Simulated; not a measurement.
# TlCl, a composed functional: a self-consistent calculation at fixed positions

Program: an electronic-structure code (development build), plane waves with its own PAW datasets. The cell matches entry 9015702 of the Crystallography Open Database, at 1.010 times its volume per atom.

## Input

Lengths are in Å, energies in eV and positions fractional. Keys for the starting density, mixing and convergence are left out.

```yaml
crystal:
  lattice:
    - [3.91331788, 0.0, 0.0]
    - [0.0, 3.91331788, 0.0]
    - [0.0, 0.0, 3.91331788]
  atoms:
    - { symbol: Tl, position: [0.0, 0.0, 0.0] }
    - { symbol: Cl, position: [0.5, 0.5, 0.5] }
kpoints:
  mp_grid: { grid: [5, 5, 5], shift: [0.5, 0.5, 0.5] }
magnetization:
  spin_polarized: false
scf:
  occupations: { method: cold, width: 0.1512 }
  lower_state_search: "off"
hamiltonian:
  pseudopotentials: { kind: paw }
  xc:
    exchange: { pbe: { weight: 1.0, kappa: 0.88, mu: 0.2236 } }
    correlation: pbe
basis:
  ecutwfc: 420
```

## Result

- Free energy: -12536.5281 eV per cell, -6268.2640 eV per atom (its zero depends on the PAW datasets)
- Energy extrapolated to zero smearing: -12536.5281 eV per cell
- Valence electrons: 20
- k-points at the start of the run: 10
- Spin: not polarised

Electrons near each atom are the smooth valence density's integral over a sphere (radii in Å: Tl 1.40, Cl 1.28). The spheres may overlap, only waves up to 11 Å⁻¹ are summed, and the values aren't ionic charges.

| Atom | Electrons |
|---|---|
| Tl 1 | 11.10 |
| Cl 2 | 6.16 |

Long-wave Fourier components of the smooth valence density, as its integral over the cell times exp(-iG·r), in electrons:

| h k l | d, Å | Re | Im |
|---|---|---|---|
| 0 0 1 | 3.913 | 3.89 | 0.00 |
| 0 1 0 | 3.913 | 3.89 | 0.00 |
| 1 0 0 | 3.913 | 3.89 | 0.00 |
| 0 1 1 | 2.767 | 9.44 | 0.00 |
| 0 1 -1 | 2.767 | 9.44 | 0.00 |
| 1 0 1 | 2.767 | 9.44 | 0.00 |
| 1 0 -1 | 2.767 | 9.44 | 0.00 |
| 1 1 0 | 2.767 | 9.44 | 0.00 |
| 1 -1 0 | 2.767 | 9.44 | 0.00 |
| 1 1 1 | 2.259 | 2.84 | 0.00 |
| 1 1 -1 | 2.259 | 2.84 | 0.00 |
| 1 -1 1 | 2.259 | 2.84 | 0.00 |
| 1 -1 -1 | 2.259 | 2.84 | 0.00 |
| 0 0 2 | 1.957 | 4.93 | 0.00 |

This state isn't known to be the ground state.
